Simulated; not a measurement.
# Ce4As4Pt4, a composed functional: a self-consistent calculation at fixed positions

Program: an electronic-structure code (development build), plane waves with its own PAW datasets. The cell is a known structure type with other elements put in, then strained and with its atoms displaced. It was generated, and needn't be a real material.

## Input

Lengths are in Å, energies in eV and positions fractional. Keys for the starting density, mixing and convergence are left out.

```yaml
crystal:
  lattice:
    - [7.675583, -0.042631, 0.111784]
    - [-0.024374, 4.327662, -0.004914]
    - [0.109265, -0.008402, 7.48142]
  atoms:
    - { symbol: Ce, position: [0.98529, 0.247823, 0.733988] }
    - { symbol: Ce, position: [0.517125, 0.749686, 0.200658] }
    - { symbol: Ce, position: [0.502677, 0.264789, 0.751008] }
    - { symbol: Ce, position: [0.008082, 0.736674, 0.287695] }
    - { symbol: As, position: [0.237285, 0.253294, 0.089038] }
    - { symbol: As, position: [0.275849, 0.775896, 0.576856] }
    - { symbol: As, position: [0.739284, 0.231684, 0.399769] }
    - { symbol: As, position: [0.772327, 0.731299, 0.910447] }
    - { symbol: Pt, position: [0.276461, 0.236561, 0.436512] }
    - { symbol: Pt, position: [0.207587, 0.748466, 0.904201] }
    - { symbol: Pt, position: [0.787257, 0.2344, 0.062778] }
    - { symbol: Pt, position: [0.725681, 0.727542, 0.582923] }
kpoints:
  mp_grid: { grid: [3, 4, 3], shift: [0.5, 0.0, 0.0] }
magnetization:
  spin_polarized: false
scf:
  occupations: { method: fermi_dirac }
  lower_state_search: "off"
hamiltonian:
  pseudopotentials: { kind: paw }
  xc:
    exchange: { pbe: { weight: 1.0, kappa: 0.988, mu: 0.2159 } }
    correlation: pbesol
basis:
  ecutwfc: 420
```

## Result

- Free energy: -95960.3729 eV per cell, -7996.6977 eV per atom (its zero depends on the PAW datasets)
- Energy extrapolated to zero smearing: -95959.9318 eV per cell
- Valence electrons: 180
- k-points at the start of the run: 19
- Spin: not polarised

Electrons near each atom are the smooth valence density's integral over a sphere (radii in Å: Ce 1.40, As 1.40, Pt 1.40). The spheres may overlap, only waves up to 11 Å⁻¹ are summed, and the values aren't ionic charges.

| Atom | Electrons |
|---|---|
| Ce 1 | 9.42 |
| Ce 2 | 9.36 |
| Ce 3 | 9.40 |
| Ce 4 | 9.37 |
| As 5 | 14.25 |
| As 6 | 14.59 |
| As 7 | 14.35 |
| As 8 | 14.53 |
| Pt 9 | 17.26 |
| Pt 10 | 17.11 |
| Pt 11 | 17.24 |
| Pt 12 | 17.18 |

Long-wave Fourier components of the smooth valence density, as its integral over the cell times exp(-iG·r), in electrons:

| h k l | d, Å | Re | Im |
|---|---|---|---|
| 1 0 0 | 7.673 | 2.83 | 1.89 |
| 0 0 1 | 7.479 | -0.92 | 3.84 |
| 1 0 1 | 5.435 | 10.5 | 3.86 |
| 1 0 -1 | 5.279 | 10.3 | 3.00 |
| 0 1 0 | 4.327 | 0.92 | -0.24 |
| 2 0 0 | 3.836 | -67.1 | 2.00 |
| 1 -1 0 | 3.787 | 0.13 | -3.36 |
| 1 1 0 | 3.751 | -0.28 | -2.90 |
| 0 1 -1 | 3.749 | 20.9 | 2.12 |
| 0 1 1 | 3.742 | -25.5 | -2.68 |
| 0 0 2 | 3.740 | 26.1 | 0.55 |
| 2 0 1 | 3.455 | 3.06 | -2.65 |
| 1 -1 1 | 3.401 | -0.29 | 4.91 |
| 1 0 2 | 3.401 | 0.28 | 5.21 |

This state isn't known to be the ground state.
